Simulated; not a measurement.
# Y2As2, a composed functional: a self-consistent calculation at fixed positions

Program: an electronic-structure code (development build), plane waves with its own PAW datasets. The cell is a known structure type with other elements put in, then strained and with its atoms displaced. It was generated, and needn't be a real material.

## Input

Lengths are in Å, energies in eV and positions fractional. Keys for the starting density, mixing and convergence are left out.

```yaml
crystal:
  lattice:
    - [4.427878, -0.028553, 0.051205]
    - [2.249978, -5.515878, 0.034387]
    - [-0.048479, 0.006589, -4.152669]
  atoms:
    - { symbol: "Y", position: [0.135031, 0.72457, 0.764048] }
    - { symbol: "Y", position: [0.8624, 0.277559, 0.248918] }
    - { symbol: As, position: [0.41866, 0.171026, 0.739099] }
    - { symbol: As, position: [0.57392, 0.839019, 0.249314] }
kpoints:
  mp_grid: { grid: [5, 3, 4], shift: [0.0, 0.0, 0.5] }
magnetization:
  spin_polarized: false
scf:
  occupations: { method: fermi_dirac }
  lower_state_search: "off"
hamiltonian:
  pseudopotentials: { kind: paw }
  xc: { exchange: { b88: 0.4, rpw86: 0.6 }, correlation: pbe }
basis:
  ecutwfc: 420
```

## Result

- Free energy: -17518.0987 eV per cell, -4379.5247 eV per atom (its zero depends on the PAW datasets)
- Energy extrapolated to zero smearing: -17518.0793 eV per cell
- Valence electrons: 52
- k-points at the start of the run: 30
- Spin: not polarised

Electrons near each atom are the smooth valence density's integral over a sphere (radii in Å: Y 1.40, As 1.40). The spheres may overlap, only waves up to 11 Å⁻¹ are summed, and the values aren't ionic charges.

| Atom | Electrons |
|---|---|
| Y 1 | 8.80 |
| Y 2 | 8.80 |
| As 3 | 14.09 |
| As 4 | 14.09 |

Long-wave Fourier components of the smooth valence density, as its integral over the cell times exp(-iG·r), in electrons:

| h k l | d, Å | Re | Im |
|---|---|---|---|
| 0 1 0 | 5.501 | 10.4 | -0.40 |
| 0 0 1 | 4.152 | -0.09 | -0.05 |
| 1 1 0 | 4.125 | -11.4 | 0.18 |
| 1 0 0 | 4.088 | -11.9 | -0.42 |
| 0 1 -1 | 3.319 | -7.49 | 1.69 |
| 0 1 1 | 3.309 | 6.69 | 0.64 |
| 1 1 -1 | 2.960 | 19.3 | -0.15 |
| 1 0 -1 | 2.943 | -16.1 | -0.24 |
| 1 1 1 | 2.894 | -17.2 | 0.01 |
| 1 0 1 | 2.884 | 17.5 | 0.33 |
| 1 2 0 | 2.842 | -7.80 | 0.02 |
| 1 -1 0 | 2.806 | -8.81 | -0.15 |
| 0 2 0 | 2.751 | -18.3 | 0.71 |
| 1 2 -1 | 2.364 | 20.2 | -1.15 |

This state isn't known to be the ground state.
